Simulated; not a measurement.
# As2Ag, PBE: a self-consistent calculation at fixed positions

Program: an electronic-structure code (development build), plane waves with its own PAW datasets. The cell is a known structure type with other elements put in, then strained and with its atoms displaced. It was generated, and needn't be a real material.

## Input

Lengths are in Å, energies in eV and positions fractional. Keys for the starting density, mixing and convergence are left out.

```yaml
crystal:
  lattice:
    - [3.809555, 0.007211, -0.019453]
    - [-1.898532, 3.185807, 0.005865]
    - [-0.02101, -0.004816, 4.167827]
  atoms:
    - { symbol: As, position: [0.305245, 0.623686, 0.472372] }
    - { symbol: As, position: [0.716638, 0.356131, 0.471652] }
    - { symbol: Ag, position: [0.00323, 0.018375, 0.996573] }
kpoints:
  mp_grid: { grid: [6, 6, 4], shift: [0.5, 0.0, 0.0] }
magnetization:
  spin_polarized: false
scf:
  occupations: { method: cold, width: 0.1168 }
  lower_state_search: "off"
hamiltonian:
  pseudopotentials: { kind: paw }
  xc: pbe
basis:
  ecutwfc: 420
```

## Result

- Free energy: -17297.5391 eV per cell, -5765.8464 eV per atom (its zero depends on the PAW datasets)
- Energy extrapolated to zero smearing: -17297.5383 eV per cell
- Valence electrons: 49
- k-points at the start of the run: 72
- Spin: not polarised

Electrons near each atom are the smooth valence density's integral over a sphere (radii in Å: As 1.40, Ag 1.40). The spheres may overlap, only waves up to 11 Å⁻¹ are summed, and the values aren't ionic charges.

| Atom | Electrons |
|---|---|
| As 1 | 15.04 |
| As 2 | 15.04 |
| Ag 3 | 18.07 |

Long-wave Fourier components of the smooth valence density, as its integral over the cell times exp(-iG·r), in electrons:

| h k l | d, Å | Re | Im |
|---|---|---|---|
| 0 0 1 | 4.168 | -8.26 | -3.84 |
| 1 0 0 | 3.276 | 7.60 | 0.13 |
| 1 -1 0 | 3.265 | 2.10 | 2.77 |
| 0 1 0 | 3.189 | -0.82 | -2.41 |
| 1 0 -1 | 2.588 | 15.9 | -1.65 |
| 1 -1 -1 | 2.580 | 20.4 | -2.10 |
| 1 0 1 | 2.563 | 16.0 | 0.53 |
| 1 -1 1 | 2.561 | 20.6 | 1.71 |
| 0 1 -1 | 2.536 | 22.7 | -2.84 |
| 0 1 1 | 2.530 | 22.4 | 1.76 |
| 0 0 2 | 2.084 | 22.9 | 5.51 |
| 2 -1 0 | 1.905 | 20.6 | -2.01 |
| 1 1 0 | 1.860 | 19.4 | -1.08 |
| 1 -2 0 | 1.854 | 20.1 | -0.96 |

This state isn't known to be the ground state.
